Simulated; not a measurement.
# K2O4Tm2, PBE +U: a self-consistent calculation at fixed positions

Program: an electronic-structure code (development build), plane waves with its own PAW datasets. The cell is a known structure type with other elements put in, at an estimated volume. It was generated, and needn't be a real material.

## Input

Lengths are in Å, energies in eV and positions fractional. Keys for the starting density, mixing and convergence are left out.

```yaml
crystal:
  lattice:
    - [0.0, 6.23015449, 0.0]
    - [-1.79849199, 1.03836178, 6.14320478]
    - [1.79849199, 1.03836178, 6.14320478]
  atoms:
    - { symbol: K, position: [0.0, 0.0, 0.0] }
    - { symbol: K, position: [0.5, 0.5, 0.5] }
    - { symbol: O, position: [0.385, 0.845, 0.845] }
    - { symbol: O, position: [0.885, 0.345, 0.345] }
    - { symbol: O, position: [0.115, 0.655, 0.655] }
    - { symbol: O, position: [0.615, 0.155, 0.155] }
    - { symbol: Tm, position: [0.25, 0.25, 0.25], spin: 2.0 }
    - { symbol: Tm, position: [0.75, 0.75, 0.75], spin: -2.0 }
kpoints:
  mp_grid: { grid: [3, 5, 5], shift: [0.0, 0.0, 0.0] }
magnetization:
  spin_polarized: true
scf:
  occupations: { method: fermi_dirac }
hamiltonian:
  pseudopotentials: { kind: paw }
  xc: pbe
  hubbard:
    projectors: all-electron-ortho-atomic
    sites: [{ species: Tm, l: f, u_eff: 4.98 }]
basis:
  ecutwfc: 420
```

## Result

- Free energy: -31177.5687 eV per cell, -3897.1961 eV per atom (its zero depends on the PAW datasets)
- Energy extrapolated to zero smearing: -31177.5687 eV per cell
- Valence electrons: 88
- k-points at the start of the run: 24
- Spin: collinear
- Total spin moment of the cell: about 0.0 μB

Electrons near each atom are the smooth valence density's integral over a sphere (radii in Å: K 1.40, O 0.95, Tm 1.40). The spheres may overlap, only waves up to 11 Å⁻¹ are summed, and the values aren't ionic charges. The spin moments are the program's own, from other spheres that don't overlap.

| Atom | Electrons | Spin moment, μB |
|---|---|---|
| K 1 | 7.88 | 0.00 |
| K 2 | 7.88 | 0.00 |
| O 3 | 5.61 | 0.01 |
| O 4 | 5.61 | -0.01 |
| O 5 | 5.61 | 0.01 |
| O 6 | 5.61 | -0.01 |
| Tm 7 | 20.70 | 1.95 |
| Tm 8 | 20.70 | -1.95 |

Long-wave Fourier components of the smooth valence density, as its integral over the cell times exp(-iG·r), in electrons:

| h k l | d, Å | Re | Im |
|---|---|---|---|
| 0 1 1 | 6.143 | -34.2 | 0.00 |
| 0 2 2 | 3.072 | 28.4 | 0.00 |
| 1 0 1 | 3.071 | -18.8 | 0.00 |
| 1 1 0 | 3.071 | -18.8 | 0.00 |
| 2 0 0 | 3.071 | -18.8 | 0.00 |
| 1 0 -1 | 2.951 | 23.3 | 0.00 |
| 1 -1 0 | 2.951 | 23.3 | 0.00 |
| 2 1 1 | 2.951 | 23.3 | 0.00 |
| 1 1 2 | 2.581 | 51.4 | 0.00 |
| 1 2 1 | 2.581 | 51.4 | 0.00 |
| 2 -1 -1 | 2.581 | 51.4 | 0.00 |
| 2 2 2 | 2.379 | -10.2 | 0.00 |
| 1 -2 -1 | 2.379 | -10.2 | 0.00 |
| 1 -1 -2 | 2.379 | -10.2 | 0.00 |

This state isn't known to be the ground state. An open f shell has many self-consistent states, and a run often ends in a higher one.
